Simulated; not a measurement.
# CdLu, r2SCAN: a self-consistent calculation at fixed positions

Program: an electronic-structure code (development build), plane waves with its own PAW datasets. The cell is a known structure type with other elements put in, then strained and with its atoms displaced. It was generated, and needn't be a real material.

## Input

Lengths are in Å, energies in eV and positions fractional. Keys for the starting density, mixing and convergence are left out.

```yaml
crystal:
  lattice:
    - [3.6386, 0.003635, -0.005927]
    - [0.003635, 3.632568, 0.0095]
    - [-0.005927, 0.0095, 3.644574]
  atoms:
    - { symbol: Cd, position: [0.049965, 0.895366, 0.002216] }
    - { symbol: Lu, position: [0.441547, 0.413483, 0.513666] }
kpoints:
  mp_grid: { grid: [5, 5, 5], shift: [0.0, 0.0, 0.5] }
magnetization:
  spin_polarized: false
scf:
  occupations: { method: fermi_dirac, width: 0.0129 }
  lower_state_search: "off"
hamiltonian:
  pseudopotentials: { kind: paw }
  xc: r2scan
basis:
  ecutwfc: 500
```

## Result

- Free energy: -23012.2657 eV per cell, -11506.1328 eV per atom (its zero depends on the PAW datasets)
- Energy extrapolated to zero smearing: -23012.2652 eV per cell
- Valence electrons: 45
- k-points at the start of the run: 63
- Spin: not polarised

Electrons near each atom are the smooth valence density's integral over a sphere (radii in Å: Cd 1.40, Lu 1.40). The spheres may overlap, only waves up to 11 Å⁻¹ are summed, and the values aren't ionic charges.

| Atom | Electrons |
|---|---|
| Cd 1 | 18.93 |
| Lu 2 | 22.80 |

Long-wave Fourier components of the smooth valence density, as its integral over the cell times exp(-iG·r), in electrons:

| h k l | d, Å | Re | Im |
|---|---|---|---|
| 0 0 1 | 3.644 | -3.74 | 1.42 |
| 1 0 0 | 3.639 | -3.25 | -11.5 |
| 0 1 0 | 3.632 | -4.22 | -0.53 |
| 0 1 1 | 2.580 | 23.5 | 14.0 |
| 1 0 -1 | 2.579 | 25.4 | 3.25 |
| 1 1 0 | 2.573 | 20.8 | 16.3 |
| 1 0 1 | 2.571 | 26.2 | 0.45 |
| 1 -1 0 | 2.568 | 22.0 | -12.6 |
| 0 1 -1 | 2.566 | 21.8 | 16.5 |
| 1 -1 -1 | 2.105 | -7.66 | -6.74 |
| 1 1 1 | 2.103 | 0.17 | -6.62 |
| 1 1 -1 | 2.101 | 1.87 | -7.75 |
| 1 -1 1 | 2.093 | -7.44 | -4.61 |
| 0 0 2 | 1.822 | 19.3 | -2.17 |

This state isn't known to be the ground state.
